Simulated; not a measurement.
# NdI3, r2SCAN: a self-consistent calculation at fixed positions

Program: an electronic-structure code (development build), plane waves with its own PAW datasets. The system is an isolated atom, molecule or cluster in a periodic box.

## Input

Lengths are in Å, energies in eV and positions fractional. Keys for the starting density, mixing and convergence are left out.

```yaml
crystal:
  lattice:
    - [14.708764, 0.0, 0.0]
    - [0.0, 13.380715, 0.0]
    - [0.0, 0.0, 15.174677]
  atoms:
    - { symbol: Nd, position: [0.538547131, 0.593865591, 0.455214538], spin: 3 }
    - { symbol: I, position: [0.645249381, 0.389959953, 0.378526218] }
    - { symbol: I, position: [0.484103788, 0.556671331, 0.65614142] }
    - { symbol: I, position: [0.354750619, 0.610040047, 0.34385858] }
kpoints:
  mp_grid: { grid: [1, 1, 1], shift: [0.0, 0.0, 0.0] }
magnetization:
  spin_polarized: true
scf:
  occupations: { method: fermi_dirac }
hamiltonian:
  pseudopotentials: { kind: paw }
  xc: r2scan
basis:
  ecutwfc: 500
```

## Result

- Free energy: -29932.7184 eV per cell, -7483.1796 eV per atom (its zero depends on the PAW datasets)
- Energy extrapolated to zero smearing: -29932.6372 eV per cell
- Valence electrons: 65
- k-points at the start of the run: 1
- Spin: collinear
- Total spin moment of the cell: about 3.1 μB

Electrons near each atom are the smooth valence density's integral over a sphere (radii in Å: Nd 1.40, I 1.40). The spheres may overlap, only waves up to 11 Å⁻¹ are summed, and the values aren't ionic charges. The spin moments are the program's own, from other spheres that don't overlap.

| Atom | Electrons | Spin moment, μB |
|---|---|---|
| Nd 1 | 11.35 | 3.46 |
| I 2 | 15.03 | -0.14 |
| I 3 | 15.05 | -0.10 |
| I 4 | 15.05 | -0.10 |

Long-wave Fourier components of the smooth valence density, as its integral over the cell times exp(-iG·r), in electrons:

| h k l | d, Å | Re | Im |
|---|---|---|---|
| 0 0 1 | 15.175 | -43.2 | -15.1 |
| 1 0 0 | 14.709 | -49.7 | 1.29 |
| 0 1 0 | 13.381 | -52.0 | 12.8 |
| 1 0 1 | 10.562 | 33.7 | 1.06 |
| 1 0 -1 | 10.562 | 33.1 | -9.03 |
| 0 1 1 | 10.036 | 33.0 | 1.40 |
| 0 1 -1 | 10.036 | 35.9 | -17.2 |
| 1 1 0 | 9.898 | 55.9 | -13.1 |
| 1 -1 0 | 9.898 | 25.0 | 11.2 |
| 1 1 1 | 8.290 | -34.8 | -1.94 |
| 1 1 -1 | 8.290 | -37.7 | 24.3 |
| 1 -1 1 | 8.290 | -20.5 | 4.47 |
| 1 -1 -1 | 8.290 | -15.4 | -14.6 |
| 0 0 2 | 7.587 | -1.42 | 21.7 |

This state isn't known to be the ground state.
